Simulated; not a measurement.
# LaHgO3Pd2As2, r2SCAN: a self-consistent calculation at fixed positions

Program: an electronic-structure code (development build), plane waves with its own PAW datasets. The cell is a stack of two films. It was generated, and needn't be a real material.

## Input

Lengths are in Å, energies in eV and positions fractional. Keys for the starting density, mixing and convergence are left out.

```yaml
crystal:
  lattice:
    - [3.98076, -0.005786, -0.015025]
    - [-0.963214, -3.736564, 0.031728]
    - [-0.039948, -0.079839, 10.563033]
  atoms:
    - { symbol: La, position: [0.390397, 0.612734, 0.320873] }
    - { symbol: Hg, position: [0.856977, 0.107324, 0.11863] }
    - { symbol: O, position: [0.881762, 0.085651, 0.331953] }
    - { symbol: O, position: [0.840709, 0.548888, 0.094795] }
    - { symbol: O, position: [0.37661, 0.09129, 0.104697] }
    - { symbol: Pd, position: [0.840437, 0.089351, 0.533806] }
    - { symbol: Pd, position: [0.202303, 0.742299, 0.794089] }
    - { symbol: As, position: [0.525431, 0.41292, 0.646257] }
    - { symbol: As, position: [0.82987, 0.035823, 0.927056] }
kpoints:
  mp_grid: { grid: [5, 5, 2], shift: [0.0, 0.5, 0.5] }
magnetization:
  spin_polarized: false
scf:
  occupations: { method: fermi_dirac }
  lower_state_search: "off"
hamiltonian:
  pseudopotentials: { kind: paw }
  xc: r2scan
basis:
  ecutwfc: 500
```

## Result

- Free energy: -45490.1186 eV per cell, -5054.4576 eV per atom (its zero depends on the PAW datasets)
- Energy extrapolated to zero smearing: -45490.0610 eV per cell
- Valence electrons: 115
- k-points at the start of the run: 25
- Spin: not polarised

Electrons near each atom are the smooth valence density's integral over a sphere (radii in Å: La 1.40, Hg 1.40, O 0.95, Pd 1.40, As 1.40). The spheres may overlap, only waves up to 11 Å⁻¹ are summed, and the values aren't ionic charges.

| Atom | Electrons |
|---|---|
| La 1 | 8.14 |
| Hg 2 | 20.10 |
| O 3 | 5.70 |
| O 4 | 5.87 |
| O 5 | 5.73 |
| Pd 6 | 17.32 |
| Pd 7 | 17.12 |
| As 8 | 13.98 |
| As 9 | 14.46 |

Long-wave Fourier components of the smooth valence density, as its integral over the cell times exp(-iG·r), in electrons:

| h k l | d, Å | Re | Im |
|---|---|---|---|
| 0 0 1 | 10.562 | 8.42 | 4.31 |
| 0 0 2 | 5.281 | 2.71 | -17.2 |
| 1 0 0 | 3.856 | 13.1 | 22.3 |
| 0 1 0 | 3.738 | 22.9 | -11.3 |
| 1 0 -1 | 3.627 | -0.28 | 7.74 |
| 1 0 1 | 3.618 | 23.1 | -4.19 |
| 0 1 1 | 3.540 | 0.01 | -4.25 |
| 0 0 3 | 3.521 | -9.66 | -4.95 |
| 0 1 -1 | 3.507 | 22.5 | 12.8 |
| 1 0 -2 | 3.120 | -4.96 | 19.3 |
| 1 0 2 | 3.109 | 23.9 | 31.6 |
| 1 -1 0 | 3.095 | -1.11 | 24.5 |
| 0 1 2 | 3.073 | -3.19 | -13.9 |
| 0 1 -2 | 3.029 | 38.6 | -20.1 |

This state isn't known to be the ground state.
